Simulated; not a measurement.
# F6KTl2C, BLYP: a self-consistent calculation at fixed positions

Program: an electronic-structure code (development build), plane waves with its own PAW datasets. The cell is a known structure type with other elements put in, at an estimated volume. It was generated, and needn't be a real material.

## Input

Lengths are in Å, energies in eV and positions fractional. Keys for the starting density, mixing and convergence are left out.

```yaml
crystal:
  lattice:
    - [0.0, 4.458889, 4.458889]
    - [4.458889, 0.0, 4.458889]
    - [4.458889, 4.458889, 0.0]
  atoms:
    - { symbol: F, position: [0.773, 0.227, 0.227] }
    - { symbol: F, position: [0.227, 0.773, 0.227] }
    - { symbol: F, position: [0.227, 0.773, 0.773] }
    - { symbol: F, position: [0.773, 0.227, 0.773] }
    - { symbol: F, position: [0.227, 0.227, 0.773] }
    - { symbol: F, position: [0.773, 0.773, 0.227] }
    - { symbol: K, position: [0.5, 0.5, 0.5] }
    - { symbol: Tl, position: [0.25, 0.25, 0.25] }
    - { symbol: Tl, position: [0.75, 0.75, 0.75] }
    - { symbol: C, position: [0.0, 0.0, 0.0] }
kpoints:
  mp_grid: { grid: [4, 4, 4], shift: [0.0, 0.0, 0.0] }
magnetization:
  spin_polarized: false
scf:
  occupations: { method: cold, width: 0.2476 }
  lower_state_search: "off"
hamiltonian:
  pseudopotentials: { kind: paw }
  xc: blyp
basis:
  ecutwfc: 420
```

## Result

- Free energy: -29599.7237 eV per cell, -2959.9724 eV per atom (its zero depends on the PAW datasets)
- Energy extrapolated to zero smearing: -29599.7246 eV per cell
- Valence electrons: 81
- k-points at the start of the run: 8
- Spin: not polarised

Electrons near each atom are the smooth valence density's integral over a sphere (radii in Å: F 0.96, K 1.40, Tl 1.40, C 1.06). The spheres may overlap, only waves up to 11 Å⁻¹ are summed, and the values aren't ionic charges.

| Atom | Electrons |
|---|---|
| F 1 | 6.57 |
| F 2 | 6.57 |
| F 3 | 6.57 |
| F 4 | 6.57 |
| F 5 | 6.57 |
| F 6 | 6.57 |
| K 7 | 7.97 |
| Tl 8 | 11.08 |
| Tl 9 | 11.08 |
| C 10 | 2.73 |

Long-wave Fourier components of the smooth valence density, as its integral over the cell times exp(-iG·r), in electrons:

| h k l | d, Å | Re | Im |
|---|---|---|---|
| 0 0 1 | 5.149 | 1.52 | 0.00 |
| 0 1 0 | 5.149 | 1.52 | 0.00 |
| 1 0 0 | 5.149 | 1.52 | 0.00 |
| 1 1 1 | 5.149 | 1.52 | 0.00 |
| 0 1 1 | 4.459 | 3.74 | 0.00 |
| 1 0 1 | 4.459 | 3.74 | 0.00 |
| 1 1 0 | 4.459 | 3.74 | 0.00 |
| 0 1 -1 | 3.153 | 11.5 | 0.00 |
| 1 0 -1 | 3.153 | 11.5 | 0.00 |
| 1 1 2 | 3.153 | 11.5 | 0.00 |
| 1 -1 0 | 3.153 | 11.5 | 0.00 |
| 1 2 1 | 3.153 | 11.5 | 0.00 |
| 2 1 1 | 3.153 | 11.5 | 0.00 |
| 0 1 2 | 2.689 | -4.32 | 0.00 |

This state isn't known to be the ground state.
